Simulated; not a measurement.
# Cl2Cs2F8, r2SCAN: a self-consistent calculation at fixed positions

Program: an electronic-structure code (development build), plane waves with its own PAW datasets. The cell is a known structure type with other elements put in, then strained and with its atoms displaced. It was generated, and needn't be a real material.

## Input

Lengths are in Å, energies in eV and positions fractional. Keys for the starting density, mixing and convergence are left out.

```yaml
crystal:
  lattice:
    - [-0.013392, 6.19464, 0.007168]
    - [6.136404, -0.013392, 0.015423]
    - [3.047535, 3.084131, -5.52744]
  atoms:
    - { symbol: Cl, position: [0.512052, 0.987453, 0.012094] }
    - { symbol: Cl, position: [0.035782, 0.52379, 0.983815] }
    - { symbol: Cs, position: [0.728066, 0.751205, 0.48437] }
    - { symbol: Cs, position: [0.21675, 0.216939, 0.524214] }
    - { symbol: F, position: [0.543962, 0.056384, 0.209792] }
    - { symbol: F, position: [0.976295, 0.184378, 0.255772] }
    - { symbol: F, position: [0.236413, 0.719743, 0.274811] }
    - { symbol: F, position: [0.745084, 0.55258, 0.235048] }
    - { symbol: F, position: [0.927941, 0.797035, 0.735905] }
    - { symbol: F, position: [0.456845, 0.985387, 0.781731] }
    - { symbol: F, position: [0.271263, 0.47465, 0.773232] }
    - { symbol: F, position: [0.773564, 0.265344, 0.790369] }
kpoints:
  mp_grid: { grid: [4, 4, 3], shift: [0.0, 0.5, 0.0] }
magnetization:
  spin_polarized: false
scf:
  occupations: { method: cold, width: 0.0513 }
  lower_state_search: "off"
hamiltonian:
  pseudopotentials: { kind: paw }
  xc: r2scan
basis:
  ecutwfc: 500
```

## Result

- Free energy: -20009.1780 eV per cell, -1667.4315 eV per atom (its zero depends on the PAW datasets)
- Energy extrapolated to zero smearing: -20009.1780 eV per cell
- Valence electrons: 88
- k-points at the start of the run: 24
- Spin: not polarised

Electrons near each atom are the smooth valence density's integral over a sphere (radii in Å: Cl 1.28, Cs 1.40, F 0.96). The spheres may overlap, only waves up to 11 Å⁻¹ are summed, and the values aren't ionic charges.

| Atom | Electrons |
|---|---|
| Cl 1 | 6.66 |
| Cl 2 | 6.21 |
| Cs 3 | 6.78 |
| Cs 4 | 6.76 |
| F 5 | 6.76 |
| F 6 | 6.59 |
| F 7 | 6.66 |
| F 8 | 6.65 |
| F 9 | 6.61 |
| F 10 | 6.71 |
| F 11 | 6.71 |
| F 12 | 6.67 |

Long-wave Fourier components of the smooth valence density, as its integral over the cell times exp(-iG·r), in electrons:

| h k l | d, Å | Re | Im |
|---|---|---|---|
| 0 0 1 | 5.539 | 2.50 | 0.32 |
| 1 0 0 | 5.412 | 0.55 | 3.29 |
| 1 0 1 | 5.401 | -0.77 | 1.51 |
| 0 1 0 | 5.379 | 4.04 | 1.01 |
| 0 1 1 | 5.356 | 2.07 | -2.83 |
| 1 -1 0 | 4.369 | -13.8 | 2.57 |
| 1 1 1 | 4.350 | -15.8 | 0.24 |
| 1 -1 1 | 3.433 | -18.1 | 2.59 |
| 1 1 0 | 3.430 | -13.1 | 1.76 |
| 1 -1 -1 | 3.427 | -17.9 | -1.86 |
| 1 1 2 | 3.412 | -14.9 | 2.57 |
| 1 0 -1 | 3.175 | -5.67 | 1.35 |
| 0 1 -1 | 3.171 | -1.22 | -1.88 |
| 1 0 2 | 3.168 | 0.90 | -2.07 |

This state isn't known to be the ground state.
